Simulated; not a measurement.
# Ga2Ge2Li2, a composed functional: a self-consistent calculation at fixed positions

Program: an electronic-structure code (development build), plane waves with its own PAW datasets. The cell is strained, with displaced atoms. It was generated, and needn't be a real material.

## Input

Lengths are in Å, energies in eV and positions fractional. Keys for the starting density, mixing and convergence are left out.

```yaml
crystal:
  lattice:
    - [4.307333, -0.032496, 0.22263]
    - [-2.181809, 3.67866, -0.153871]
    - [0.361701, -0.079835, 7.028096]
  atoms:
    - { symbol: Ga, position: [0.286588, 0.638377, 0.052153] }
    - { symbol: Ga, position: [0.691762, 0.326268, 0.583583] }
    - { symbol: Ge, position: [0.361047, 0.721347, 0.442912] }
    - { symbol: Ge, position: [0.624789, 0.309416, 0.957803] }
    - { symbol: Li, position: [0.955873, 0.058556, 0.295498] }
    - { symbol: Li, position: [0.009078, 0.016999, 0.735225] }
kpoints:
  mp_grid: { grid: [5, 5, 3], shift: [0.0, 0.5, 0.0] }
magnetization:
  spin_polarized: false
scf:
  occupations: { method: fermi_dirac, width: 0.0168 }
  lower_state_search: "off"
hamiltonian:
  pseudopotentials: { kind: paw }
  xc: { exchange: rpbe, correlation: lyp }
basis:
  ecutwfc: 420
```

## Result

- Free energy: -16590.7586 eV per cell, -2765.1264 eV per atom (its zero depends on the PAW datasets)
- Energy extrapolated to zero smearing: -16590.7585 eV per cell
- Valence electrons: 60
- k-points at the start of the run: 38
- Spin: not polarised

Electrons near each atom are the smooth valence density's integral over a sphere (radii in Å: Ga 1.40, Ge 1.40, Li 1.40). The spheres may overlap, only waves up to 11 Å⁻¹ are summed, and the values aren't ionic charges.

| Atom | Electrons |
|---|---|
| Ga 1 | 12.09 |
| Ga 2 | 12.13 |
| Ge 3 | 13.01 |
| Ge 4 | 13.04 |
| Li 5 | 2.74 |
| Li 6 | 2.62 |

Long-wave Fourier components of the smooth valence density, as the integral over the cell of the density times exp(-iG·r), in electrons:

| h k l | d, Å | Re | Im |
|---|---|---|---|
| 0 0 1 | 6.999 | 0.34 | 1.09 |
| 1 -1 0 | 3.724 | -20.3 | 0.30 |
| 1 0 0 | 3.680 | -16.5 | -0.60 |
| 0 1 0 | 3.661 | -13.1 | -1.62 |
| 0 0 2 | 3.499 | 26.1 | -1.53 |
| 1 -1 1 | 3.433 | 14.2 | -3.09 |
| 1 0 1 | 3.366 | -12.3 | -2.84 |
| 0 1 -1 | 3.274 | -16.7 | -3.79 |
| 0 1 1 | 3.216 | 7.49 | -4.46 |
| 1 -1 -1 | 3.159 | -10.5 | -3.54 |
| 1 0 -1 | 3.158 | 10.6 | -1.89 |
| 1 -1 2 | 2.688 | -19.5 | 2.18 |
| 1 0 2 | 2.639 | -13.0 | -5.26 |
| 0 1 -2 | 2.558 | -9.20 | -2.96 |

This state isn't known to be the ground state.
